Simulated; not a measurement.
# Te4K4Zn2, r2SCAN0: a self-consistent calculation at fixed positions

Program: an electronic-structure code (development build), plane waves with its own PAW datasets. The cell is a known structure type with other elements put in, at an estimated volume. It was generated, and needn't be a real material.

## Input

Lengths are in Å, energies in eV and positions fractional. Keys for the starting density, mixing and convergence are left out.

```yaml
crystal:
  lattice:
    - [0.0, 0.0, 6.994037]
    - [7.609691, 0.0, 0.0]
    - [3.804846, 7.176698, -3.497018]
  atoms:
    - { symbol: Te, position: [0.8911, 0.31, 0.7822] }
    - { symbol: Te, position: [0.1089, 0.69, 0.2178] }
    - { symbol: Te, position: [0.6089, 0.0922, 0.2178] }
    - { symbol: Te, position: [0.3911, 0.9078, 0.7822] }
    - { symbol: K, position: [0.1445, 0.1835, 0.289] }
    - { symbol: K, position: [0.8555, 0.8165, 0.711] }
    - { symbol: K, position: [0.3555, 0.4725, 0.711] }
    - { symbol: K, position: [0.6445, 0.5275, 0.289] }
    - { symbol: Zn, position: [0.25, 0.0, 0.0] }
    - { symbol: Zn, position: [0.75, 0.0, 0.0] }
kpoints:
  mp_grid: { grid: [2, 2, 2], shift: [0, 0, 0] }
magnetization:
  spin_polarized: false
scf:
  occupations: { method: fermi_dirac }
hamiltonian:
  pseudopotentials: { kind: paw }
  xc: r2scan0
basis:
  ecutwfc: 500
```

## Result

The hybrid ran on the mesh above. Its free energy and density were then corrected to a 3×3×3 mesh, by adding the change that an r2SCAN run showed between the two meshes.

- Free energy: -40807.9922 eV per cell, -4080.7992 eV per atom (its zero depends on the PAW datasets)
- Valence electrons: 124
- k-points at the start of the run: 5
- Spin: not polarised

Electrons near each atom are the smooth valence density's integral over a sphere (radii in Å: Te 1.40, K 1.40, Zn 1.40). The spheres may overlap, only waves up to 11 Å⁻¹ are summed, and the values aren't ionic charges.

| Atom | Electrons |
|---|---|
| Te 1 | 14.14 |
| Te 2 | 14.14 |
| Te 3 | 14.14 |
| Te 4 | 14.14 |
| K 5 | 7.81 |
| K 6 | 7.81 |
| K 7 | 7.81 |
| K 8 | 7.81 |
| Zn 9 | 10.99 |
| Zn 10 | 10.99 |

Long-wave Fourier components of the smooth valence density, as its integral over the cell times exp(-iG·r), in electrons:

| h k l | d, Å | Re | Im |
|---|---|---|---|
| 0 0 1 | 7.177 | 26.3 | 0.00 |
| 0 1 0 | 6.723 | 26.4 | 0.00 |
| 0 1 1 | 6.723 | 26.4 | 0.00 |
| 1 -1 0 | 4.184 | -23.0 | 0.00 |
| 1 1 1 | 4.184 | 23.0 | 0.00 |
| 1 1 -1 | 4.184 | -23.0 | 0.00 |
| 1 -1 -2 | 4.184 | 23.0 | 0.00 |
| 0 1 2 | 4.050 | 23.1 | 0.00 |
| 0 1 -1 | 4.050 | 23.1 | 0.00 |
| 0 2 1 | 3.805 | -31.6 | 0.00 |
| 0 0 2 | 3.588 | -42.0 | 0.00 |
| 2 0 -1 | 3.497 | 47.5 | 0.00 |
| 0 2 0 | 3.362 | 13.9 | 0.00 |
| 0 2 2 | 3.362 | 13.9 | 0.00 |

This state isn't known to be the ground state.
